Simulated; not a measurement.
# S4Nb2Na2, PBE: a self-consistent calculation at fixed positions

Program: an electronic-structure code (development build), plane waves with its own PAW datasets. The cell matches entry 1538424 of the Crystallography Open Database, at 1.023 times its volume per atom.

## Input

Lengths are in Å, energies in eV and positions fractional. Keys for the starting density, mixing and convergence are left out.

```yaml
crystal:
  lattice:
    - [1.695806, 2.93722, 0.0]
    - [-1.695806, 2.93722, 0.0]
    - [0.0, 0.0, 14.630481]
  atoms:
    - { symbol: S, position: [0.3333, 0.3334, 0.142] }
    - { symbol: S, position: [0.6666, 0.6667, 0.642] }
    - { symbol: S, position: [0.3333, 0.3334, 0.358] }
    - { symbol: S, position: [0.6667, 0.6667, 0.858] }
    - { symbol: Nb, position: [0.0, 0.0, 0.25], spin: 1, spin_axis: [-0.12236, -0.98404, -0.12917] }
    - { symbol: Nb, position: [0.0, 0.0, 0.75], spin: 1, spin_axis: [0.13043, -0.84082, -0.52536] }
    - { symbol: Na, position: [0.0, 0.0, 0.0] }
    - { symbol: Na, position: [0.0, 0.0, 0.5] }
kpoints:
  mp_grid: { grid: [6, 6, 2], shift: [0.0, 0.0, 0.0] }
magnetization:
  noncollinear: true
  spin_orbit: false
scf:
  occupations: { method: fermi_dirac }
hamiltonian:
  pseudopotentials: { kind: paw }
  xc: pbe
basis:
  ecutwfc: 420
```

## Result

- Free energy: -15695.5621 eV per cell, -1961.9453 eV per atom (its zero depends on the PAW datasets)
- Energy extrapolated to zero smearing: -15695.5594 eV per cell
- Valence electrons: 68
- k-points at the start of the run: 26
- Spin: spinor wavefunctions, with every site's spin moment under 0.01 μB

Electrons near each atom are the smooth valence density's integral over a sphere (radii in Å: S 1.32, Nb 1.40, Na 1.40). The spheres may overlap, only waves up to 11 Å⁻¹ are summed, and the values aren't ionic charges.

| Atom | Electrons |
|---|---|
| S 1 | 5.50 |
| S 2 | 5.50 |
| S 3 | 5.50 |
| S 4 | 5.50 |
| Nb 5 | 11.40 |
| Nb 6 | 11.40 |
| Na 7 | 8.32 |
| Na 8 | 8.32 |

Long-wave Fourier components of the smooth valence density, as its integral over the cell times exp(-iG·r), in electrons:

| h k l | d, Å | Re | Im |
|---|---|---|---|
| 0 0 2 | 7.315 | -10.7 | 0.00 |
| 0 0 4 | 3.658 | 17.7 | 0.00 |
| 0 1 0 | 2.937 | 21.3 | 0.00 |
| 1 0 0 | 2.937 | 21.3 | 0.00 |
| 1 1 0 | 2.937 | 21.3 | 0.00 |
| 0 1 1 | 2.880 | -6.58 | 0.00 |
| 0 1 -1 | 2.880 | 6.58 | 0.00 |
| 1 0 1 | 2.880 | -6.58 | 0.00 |
| 1 0 -1 | 2.880 | 6.59 | 0.00 |
| 1 1 1 | 2.880 | 6.58 | 0.00 |
| 1 1 -1 | 2.880 | -6.59 | 0.00 |
| 0 1 2 | 2.726 | 1.69 | 0.00 |
| 0 1 -2 | 2.726 | 1.69 | 0.00 |
| 1 0 2 | 2.726 | 1.69 | 0.00 |

This state isn't known to be the ground state.
